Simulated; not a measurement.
# Er4As4Te4, PBE: a self-consistent calculation at fixed positions

Program: an electronic-structure code (development build), plane waves with its own PAW datasets. The cell matches entry 4321154 of the Crystallography Open Database, at 1.033 times its volume per atom.

## Input

Lengths are in Å, energies in eV and positions fractional. Keys for the starting density, mixing and convergence are left out.

```yaml
crystal:
  lattice:
    - [7.528014, 0.0, 0.0]
    - [0.0, 4.050964, 0.0]
    - [0.0, 0.0, 9.860265]
  atoms:
    - { symbol: Er, position: [0.23099, 0.25, 0.34094] }
    - { symbol: Er, position: [0.26901, 0.75, 0.84094] }
    - { symbol: Er, position: [0.73099, 0.25, 0.15906] }
    - { symbol: Er, position: [0.76901, 0.75, 0.65906] }
    - { symbol: As, position: [0.09734, 0.25, 0.03964] }
    - { symbol: As, position: [0.40266, 0.75, 0.53964] }
    - { symbol: As, position: [0.59734, 0.25, 0.46036] }
    - { symbol: As, position: [0.90266, 0.75, 0.96036] }
    - { symbol: Te, position: [0.08404, 0.25, 0.64834] }
    - { symbol: Te, position: [0.41596, 0.75, 0.14834] }
    - { symbol: Te, position: [0.58404, 0.25, 0.85166] }
    - { symbol: Te, position: [0.91596, 0.75, 0.35166] }
kpoints:
  mp_grid: { grid: [3, 5, 2], shift: [0.0, 0.0, 0.5] }
magnetization:
  spin_polarized: false
scf:
  occupations: { method: fermi_dirac }
  lower_state_search: "off"
hamiltonian:
  pseudopotentials: { kind: paw }
  xc: pbe
basis:
  ecutwfc: 420
```

## Result

- Free energy: -95700.9853 eV per cell, -7975.0821 eV per atom (its zero depends on the PAW datasets)
- Energy extrapolated to zero smearing: -95699.8651 eV per cell
- Valence electrons: 212
- k-points at the start of the run: 6
- Spin: not polarised

Electrons near each atom are the smooth valence density's integral over a sphere (radii in Å: Er 1.40, As 1.40, Te 1.40). The spheres may overlap, only waves up to 11 Å⁻¹ are summed, and the values aren't ionic charges.

| Atom | Electrons |
|---|---|
| Er 1 | 19.98 |
| Er 2 | 19.98 |
| Er 3 | 19.98 |
| Er 4 | 19.98 |
| As 5 | 13.98 |
| As 6 | 13.98 |
| As 7 | 13.98 |
| As 8 | 13.98 |
| Te 9 | 14.19 |
| Te 10 | 14.19 |
| Te 11 | 14.19 |
| Te 12 | 14.19 |

Long-wave Fourier components of the smooth valence density, as its integral over the cell times exp(-iG·r), in electrons:

| h k l | d, Å | Re | Im |
|---|---|---|---|
| 1 0 1 | 5.984 | 9.07 | 0.00 |
| 1 0 -1 | 5.984 | 9.07 | 0.00 |
| 0 0 2 | 4.930 | -0.81 | 0.00 |
| 1 0 2 | 4.124 | 26.3 | 0.00 |
| 1 0 -2 | 4.124 | -26.3 | 0.00 |
| 2 0 0 | 3.764 | -26.4 | 0.00 |
| 0 1 1 | 3.747 | -30.8 | 0.00 |
| 0 1 -1 | 3.747 | 30.8 | 0.00 |
| 2 0 1 | 3.517 | 7.04 | 0.00 |
| 2 0 -1 | 3.517 | -7.04 | 0.00 |
| 1 1 1 | 3.354 | 21.7 | 0.00 |
| 1 1 -1 | 3.354 | 21.7 | 0.00 |
| 1 -1 1 | 3.354 | -21.7 | 0.00 |
| 1 -1 -1 | 3.354 | -21.7 | 0.00 |

This state isn't known to be the ground state.
